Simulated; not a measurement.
# InAg2Yb, PBE: a self-consistent calculation at fixed positions

Program: an electronic-structure code (development build), plane waves with its own PAW datasets. The cell is a known structure type with other elements put in, then strained and with its atoms displaced. It was generated, and needn't be a real material.

## Input

Lengths are in Å, energies in eV and positions fractional. Keys for the starting density, mixing and convergence are left out.

```yaml
crystal:
  lattice:
    - [-0.007041, 3.442432, 3.435751]
    - [3.421969, 0.014889, 3.41382]
    - [3.466181, 3.464714, -0.029323]
  atoms:
    - { symbol: In, position: [0.559343, 0.498737, 0.473812] }
    - { symbol: Ag, position: [0.256196, 0.274626, 0.278132] }
    - { symbol: Ag, position: [0.667602, 0.657696, 0.840376] }
    - { symbol: Yb, position: [0.041834, 0.006442, 0.965927] }
kpoints:
  mp_grid: { grid: [5, 5, 5], shift: [0.0, 0.0, 0.0] }
magnetization:
  spin_polarized: false
scf:
  occupations: { method: fermi_dirac }
  lower_state_search: "off"
hamiltonian:
  pseudopotentials: { kind: paw }
  xc: pbe
basis:
  ecutwfc: 420
```

## Result

- Free energy: -34573.8257 eV per cell, -8643.4564 eV per atom (its zero depends on the PAW datasets)
- Energy extrapolated to zero smearing: -34573.7543 eV per cell
- Valence electrons: 75
- k-points at the start of the run: 63
- Spin: not polarised

Electrons near each atom are the smooth valence density's integral over a sphere (radii in Å: In 1.40, Ag 1.40, Yb 1.40). The spheres may overlap, only waves up to 11 Å⁻¹ are summed, and the values aren't ionic charges.

| Atom | Electrons |
|---|---|
| In 1 | 11.61 |
| Ag 2 | 18.21 |
| Ag 3 | 18.34 |
| Yb 4 | 22.22 |

Long-wave Fourier components of the smooth valence density, as its integral over the cell times exp(-iG·r), in electrons:

| h k l | d, Å | Re | Im |
|---|---|---|---|
| 0 0 1 | 4.014 | 14.7 | 0.38 |
| 1 0 0 | 3.980 | 1.62 | -3.49 |
| 1 1 1 | 3.969 | 22.6 | 1.22 |
| 0 1 0 | 3.946 | -0.88 | -3.11 |
| 0 1 1 | 3.447 | -1.11 | 8.87 |
| 1 0 1 | 3.446 | -1.35 | 1.04 |
| 1 1 0 | 3.439 | 4.97 | -18.0 |
| 1 0 -1 | 2.453 | 33.4 | 1.11 |
| 1 1 2 | 2.450 | 39.9 | -4.33 |
| 0 1 -1 | 2.437 | 34.6 | 5.27 |
| 2 1 1 | 2.432 | 33.3 | -3.29 |
| 1 -1 0 | 2.424 | 40.2 | -4.81 |
| 1 2 1 | 2.417 | 33.6 | 1.11 |
| 0 1 2 | 2.093 | 6.52 | 3.28 |

This state isn't known to be the ground state.
